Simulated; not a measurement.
# PbI2, r2SCAN with spin-orbit coupling: a self-consistent calculation at fixed positions

Program: an electronic-structure code (development build), plane waves with its own PAW datasets. The cell matches entry 1010062 of the Crystallography Open Database, at 0.977 times its volume per atom.

## Input

Lengths are in Å, energies in eV and positions fractional. Keys for the starting density, mixing and convergence are left out.

```yaml
crystal:
  lattice:
    - [4.554336, 0.0, 0.0]
    - [-2.277168, 3.944174, 0.0]
    - [0.0, 0.0, 6.72732]
  atoms:
    - { symbol: Pb, position: [0.0, 0.0, 0.0] }
    - { symbol: I, position: [0.3333, 0.6667, 0.2] }
    - { symbol: I, position: [0.6667, 0.3333, 0.8] }
kpoints:
  mp_grid: { grid: [5, 5, 3], shift: [0.0, 0.0, 0.0] }
magnetization:
  noncollinear: true
  spin_orbit: true
scf:
  occupations: { method: methfessel_paxton, width: 0.1479 }
hamiltonian:
  pseudopotentials: { kind: paw_fr }
  xc: r2scan
basis:
  ecutwfc: 500
```

## Result

- Free energy: -26920.2089 eV per cell, -8973.4030 eV per atom (its zero depends on the PAW datasets)
- Energy extrapolated to zero smearing: -26920.2089 eV per cell
- Valence electrons: 48
- k-points at the start of the run: 24
- Spin: spinor wavefunctions, with every site's spin moment under 0.01 μB

Electrons near each atom are the smooth valence density's integral over a sphere (radii in Å: Pb 1.40, I 1.40). The spheres may overlap, only waves up to 11 Å⁻¹ are summed, and the values aren't ionic charges.

| Atom | Electrons |
|---|---|
| Pb 1 | 12.07 |
| I 2 | 15.20 |
| I 3 | 15.20 |

Long-wave Fourier components of the smooth valence density, as its integral over the cell times exp(-iG·r), in electrons:

| h k l | d, Å | Re | Im |
|---|---|---|---|
| 0 0 1 | 6.727 | 21.3 | 0.00 |
| 0 1 0 | 3.944 | -2.99 | 0.00 |
| 1 0 0 | 3.944 | -2.99 | 0.00 |
| 1 -1 0 | 3.944 | -3.00 | 0.00 |
| 0 1 1 | 3.402 | 23.4 | 0.00 |
| 0 1 -1 | 3.402 | -13.5 | 0.00 |
| 1 0 1 | 3.402 | -13.5 | 0.00 |
| 1 0 -1 | 3.402 | 23.4 | 0.00 |
| 1 -1 1 | 3.402 | 23.4 | 0.00 |
| 1 -1 -1 | 3.402 | -13.5 | 0.00 |
| 0 0 2 | 3.364 | -9.50 | 0.00 |
| 0 1 2 | 2.559 | 22.2 | 0.00 |
| 0 1 -2 | 2.559 | 4.37 | 0.00 |
| 1 0 2 | 2.559 | 4.37 | 0.00 |

This state isn't known to be the ground state.
